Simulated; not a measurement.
# LaO3Mn, RPBE +U with spin-orbit coupling: a self-consistent calculation at fixed positions

Program: an electronic-structure code (development build), plane waves with its own PAW datasets. The cell is strained, with displaced atoms. It was generated, and needn't be a real material.

## Input

Lengths are in Å, energies in eV and positions fractional. Keys for the starting density, mixing and convergence are left out.

```yaml
crystal:
  lattice:
    - [3.926819, 0.031733, 0.017552]
    - [0.031733, 3.88723, 0.040312]
    - [0.017552, 0.040312, 3.819677]
  atoms:
    - { symbol: La, position: [0.985134, 0.993284, 0.024428] }
    - { symbol: O, position: [0.518236, 0.481676, 0.999401] }
    - { symbol: O, position: [0.002842, 0.491968, 0.510199] }
    - { symbol: O, position: [0.46892, 0.998991, 0.506484] }
    - { symbol: Mn, position: [0.528589, 0.540941, 0.537157], spin: 4.5, spin_axis: [0.17364, 0.75705, -0.62986] }
kpoints:
  mp_grid: { grid: [5, 5, 5], shift: [0.0, 0.0, 0.0] }
magnetization:
  noncollinear: true
  spin_orbit: true
scf:
  occupations: { method: fermi_dirac, width: 0.0326 }
hamiltonian:
  pseudopotentials: { kind: paw_fr }
  xc: rpbe
  hubbard:
    projectors: all-electron-ortho-atomic
    sites: [{ species: Mn, l: d, u: 5.77, j: 0.89 }]
basis:
  ecutwfc: 420
```

## Result

- Free energy: -11878.3400 eV per cell, -2375.6680 eV per atom (its zero depends on the PAW datasets)
- Energy extrapolated to zero smearing: -11878.3388 eV per cell
- Valence electrons: 44
- k-points at the start of the run: 125
- Spin: spinor wavefunctions
- Total spin moment of the cell: about (3.9, 0.8, -0.1) μB

Electrons near each atom are the smooth valence density's integral over a sphere (radii in Å: La 1.40, O 0.95, Mn 1.40). The spheres may overlap, only waves up to 11 Å⁻¹ are summed, and the values aren't ionic charges. The spin moments are the program's own, under a smooth weight round each atom that overlaps its neighbours', so an atom can show some of a neighbour's spin and they needn't add up to the total.

| Atom | Electrons | Spin moment (x, y, z), μB |
|---|---|---|
| La 1 | 8.13 | 0.03, 0.01, 0.00 |
| O 2 | 5.78 | 0.40, 0.07, -0.01 |
| O 3 | 5.75 | 0.35, 0.07, -0.01 |
| O 4 | 5.77 | 0.40, 0.07, -0.01 |
| Mn 5 | 15.84 | 3.53, 0.67, -0.06 |

Eigenvalues of the Hubbard occupation matrices (spin and orbital together):

- Mn 5 3d: 0.07 0.07 0.08 0.18 0.21 0.68 0.86 0.99 0.99 0.99

Long-wave Fourier components of the smooth valence density, as the integral over the cell of the density times exp(-iG·r), in electrons:

| h k l | d, Å | Re | Im |
|---|---|---|---|
| 1 0 0 | 3.926 | -10.8 | 2.14 |
| 0 1 0 | 3.886 | -10.7 | 2.40 |
| 0 0 1 | 3.819 | -10.8 | 2.37 |
| 1 1 0 | 2.784 | 8.12 | -4.70 |
| 0 1 1 | 2.753 | 7.76 | -5.42 |
| 1 0 1 | 2.750 | 8.05 | -2.64 |
| 1 -1 0 | 2.740 | 8.76 | -0.56 |
| 1 0 -1 | 2.726 | 8.60 | 2.66 |
| 0 1 -1 | 2.696 | 8.63 | 0.22 |
| 1 1 1 | 2.273 | 6.29 | 5.72 |
| 1 -1 -1 | 2.235 | 4.47 | -2.17 |
| 1 1 -1 | 2.228 | 4.23 | 3.45 |
| 1 -1 1 | 2.217 | 4.15 | 0.36 |
| 2 0 0 | 1.963 | 16.8 | -2.00 |

This state isn't known to be the ground state.
